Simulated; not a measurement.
# BeCd4P2, PBE: a self-consistent calculation at fixed positions

Program: an electronic-structure code (development build), plane waves with its own PAW datasets. The cell is a known structure type with other elements put in, at an estimated volume. It was generated, and needn't be a real material.

## Input

Lengths are in Å, energies in eV and positions fractional. Keys for the starting density, mixing and convergence are left out.

```yaml
crystal:
  lattice:
    - [2.545086, 4.408218, 0.0]
    - [-2.545086, 4.408218, 0.0]
    - [0.0, -2.938809, 7.706001]
  atoms:
    - { symbol: Be, position: [0.0, 0.0, 0.0] }
    - { symbol: Cd, position: [0.37615, 0.37615, 0.12845] }
    - { symbol: Cd, position: [0.62385, 0.62385, 0.87155] }
    - { symbol: P, position: [0.07985, 0.07985, 0.23955] }
    - { symbol: P, position: [0.92015, 0.92015, 0.76045] }
    - { symbol: Cd, position: [0.20833, 0.20833, 0.62499] }
    - { symbol: Cd, position: [0.79167, 0.79167, 0.37501] }
kpoints:
  mp_grid: { grid: [4, 4, 3], shift: [0.5, 0.5, 0.5] }
magnetization:
  spin_polarized: false
scf:
  occupations: { method: fermi_dirac }
  lower_state_search: "off"
hamiltonian:
  pseudopotentials: { kind: paw }
  xc: pbe
basis:
  ecutwfc: 420
```

## Result

- Free energy: -34619.4615 eV per cell, -4945.6374 eV per atom (its zero depends on the PAW datasets)
- Energy extrapolated to zero smearing: -34619.4233 eV per cell
- Valence electrons: 92
- k-points at the start of the run: 16
- Spin: not polarised

Electrons near each atom are the smooth valence density's integral over a sphere (radii in Å: Be 1.31, Cd 1.40, P 1.39). The spheres may overlap, only waves up to 11 Å⁻¹ are summed, and the values aren't ionic charges.

| Atom | Electrons |
|---|---|
| Be 1 | 2.58 |
| Cd 2 | 18.56 |
| Cd 3 | 18.56 |
| P 4 | 4.42 |
| P 5 | 4.42 |
| Cd 6 | 18.56 |
| Cd 7 | 18.56 |

Long-wave Fourier components of the smooth valence density, as its integral over the cell times exp(-iG·r), in electrons:

| h k l | d, Å | Re | Im |
|---|---|---|---|
| 0 0 1 | 7.706 | 1.69 | 0.00 |
| 1 1 -1 | 4.330 | -8.12 | 0.00 |
| 0 1 0 | 4.330 | -8.09 | 0.00 |
| 1 0 0 | 4.330 | -8.09 | 0.00 |
| 1 1 0 | 4.119 | -22.9 | 0.00 |
| 0 1 -1 | 4.119 | -22.9 | 0.00 |
| 1 0 -1 | 4.119 | -22.9 | 0.00 |
| 0 0 2 | 3.853 | -5.80 | 0.00 |
| 0 1 1 | 3.505 | -15.9 | 0.00 |
| 1 1 -2 | 3.505 | -15.9 | 0.00 |
| 1 0 1 | 3.505 | -15.9 | 0.00 |
| 0 1 -2 | 3.191 | 44.9 | 0.00 |
| 1 1 1 | 3.191 | 44.9 | 0.00 |
| 1 0 -2 | 3.191 | 44.9 | 0.00 |

This state isn't known to be the ground state.
